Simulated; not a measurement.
# Bi4Pd2, PBE: a self-consistent calculation at fixed positions

Program: an electronic-structure code (development build), plane waves with its own PAW datasets. The cell is strained, with displaced atoms. It was generated, and needn't be a real material.

## Input

Lengths are in Å, energies in eV and positions fractional. Keys for the starting density, mixing and convergence are left out.

```yaml
crystal:
  lattice:
    - [-0.08818, 4.15545, 0.060012]
    - [6.60968, -2.209891, 0.014723]
    - [1.232911, -0.103673, -5.675588]
  atoms:
    - { symbol: Bi, position: [0.150663, 0.308816, 0.664784] }
    - { symbol: Bi, position: [0.843127, 0.688656, 0.318241] }
    - { symbol: Bi, position: [0.57628, 0.147546, 0.211679] }
    - { symbol: Bi, position: [0.419244, 0.847553, 0.789679] }
    - { symbol: Pd, position: [0.233494, 0.457087, 0.188693] }
    - { symbol: Pd, position: [0.790851, 0.557332, 0.813657] }
kpoints:
  mp_grid: { grid: [5, 3, 3], shift: [0.0, 0.5, 0.0] }
magnetization:
  spin_polarized: false
scf:
  occupations: { method: fermi_dirac }
  lower_state_search: "off"
hamiltonian:
  pseudopotentials: { kind: paw }
  xc: pbe
basis:
  ecutwfc: 420
```

## Result

- Free energy: -63533.0851 eV per cell, -10588.8475 eV per atom (its zero depends on the PAW datasets)
- Energy extrapolated to zero smearing: -63533.0226 eV per cell
- Valence electrons: 96
- k-points at the start of the run: 23
- Spin: not polarised

Electrons near each atom are the smooth valence density's integral over a sphere (radii in Å: Bi 1.40, Pd 1.40). The spheres may overlap, only waves up to 11 Å⁻¹ are summed, and the values aren't ionic charges.

| Atom | Electrons |
|---|---|
| Bi 1 | 12.78 |
| Bi 2 | 12.81 |
| Bi 3 | 12.76 |
| Bi 4 | 12.79 |
| Pd 5 | 17.37 |
| Pd 6 | 17.33 |

Long-wave Fourier components of the smooth valence density, as its integral over the cell times exp(-iG·r), in electrons:

| h k l | d, Å | Re | Im |
|---|---|---|---|
| 0 1 0 | 6.423 | -25.3 | 1.56 |
| 0 0 1 | 5.682 | 6.71 | -0.71 |
| 0 1 1 | 4.768 | -11.6 | 2.24 |
| 1 -1 0 | 3.991 | -3.24 | 0.03 |
| 1 0 0 | 3.911 | -1.28 | -0.40 |
| 0 1 -1 | 3.880 | 3.37 | 1.02 |
| 1 -1 -1 | 3.415 | -9.96 | 0.19 |
| 1 0 1 | 3.276 | -8.71 | 2.38 |
| 0 2 0 | 3.211 | 2.29 | -2.16 |
| 1 0 -1 | 3.170 | -3.97 | -1.29 |
| 1 -1 1 | 3.134 | -3.54 | -1.91 |
| 0 2 1 | 3.079 | -0.29 | -2.73 |
| 1 -2 0 | 3.033 | -28.6 | -0.15 |
| 1 1 0 | 2.930 | -27.8 | 0.87 |

This state isn't known to be the ground state.
